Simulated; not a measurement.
# Ga2La, r2SCAN: a self-consistent calculation at fixed positions

Program: an electronic-structure code (development build), plane waves with its own PAW datasets. The cell is a known structure type with other elements put in, at an estimated volume. It was generated, and needn't be a real material.

## Input

Lengths are in Å, energies in eV and positions fractional. Keys for the starting density, mixing and convergence are left out.

```yaml
crystal:
  lattice:
    - [2.132106, 3.692913, 0.0]
    - [-2.132106, 3.692913, 0.0]
    - [0.0, 0.0, 4.163961]
  atoms:
    - { symbol: Ga, position: [0.3333, 0.3334, 0.5] }
    - { symbol: Ga, position: [0.6666, 0.6667, 0.5] }
    - { symbol: La, position: [0.0, 0.0, 0.0] }
kpoints:
  mp_grid: { grid: [5, 5, 4], shift: [0.0, 0.0, 0.0] }
magnetization:
  spin_polarized: false
scf:
  occupations: { method: fermi_dirac, width: 0.0995 }
  lower_state_search: "off"
hamiltonian:
  pseudopotentials: { kind: paw }
  xc: r2scan
basis:
  ecutwfc: 500
```

## Result

- Free energy: -13847.5114 eV per cell, -4615.8371 eV per atom (its zero depends on the PAW datasets)
- Energy extrapolated to zero smearing: -13847.4894 eV per cell
- Valence electrons: 37
- k-points at the start of the run: 27
- Spin: not polarised

Electrons near each atom are the smooth valence density's integral over a sphere (radii in Å: Ga 1.40, La 1.40). The spheres may overlap, only waves up to 11 Å⁻¹ are summed, and the values aren't ionic charges.

| Atom | Electrons |
|---|---|
| Ga 1 | 12.36 |
| Ga 2 | 12.36 |
| La 3 | 8.19 |

Long-wave Fourier components of the smooth valence density, as its integral over the cell times exp(-iG·r), in electrons:

| h k l | d, Å | Re | Im |
|---|---|---|---|
| 0 0 1 | 4.164 | -14.9 | 0.00 |
| 0 1 0 | 3.693 | -4.77 | 0.00 |
| 1 0 0 | 3.693 | -4.77 | 0.00 |
| 1 1 0 | 3.693 | -4.77 | 0.00 |
| 0 1 1 | 2.763 | 12.1 | 0.00 |
| 0 1 -1 | 2.763 | 12.1 | 0.00 |
| 1 0 1 | 2.763 | 12.1 | 0.00 |
| 1 0 -1 | 2.763 | 12.1 | 0.00 |
| 1 1 1 | 2.763 | 12.1 | 0.00 |
| 1 1 -1 | 2.763 | 12.1 | 0.00 |
| 1 -1 0 | 2.132 | 16.2 | 0.01 |
| 1 2 0 | 2.132 | 16.2 | 0.00 |
| 2 1 0 | 2.132 | 16.2 | 0.00 |
| 0 0 2 | 2.082 | 15.8 | 0.00 |

This state isn't known to be the ground state.
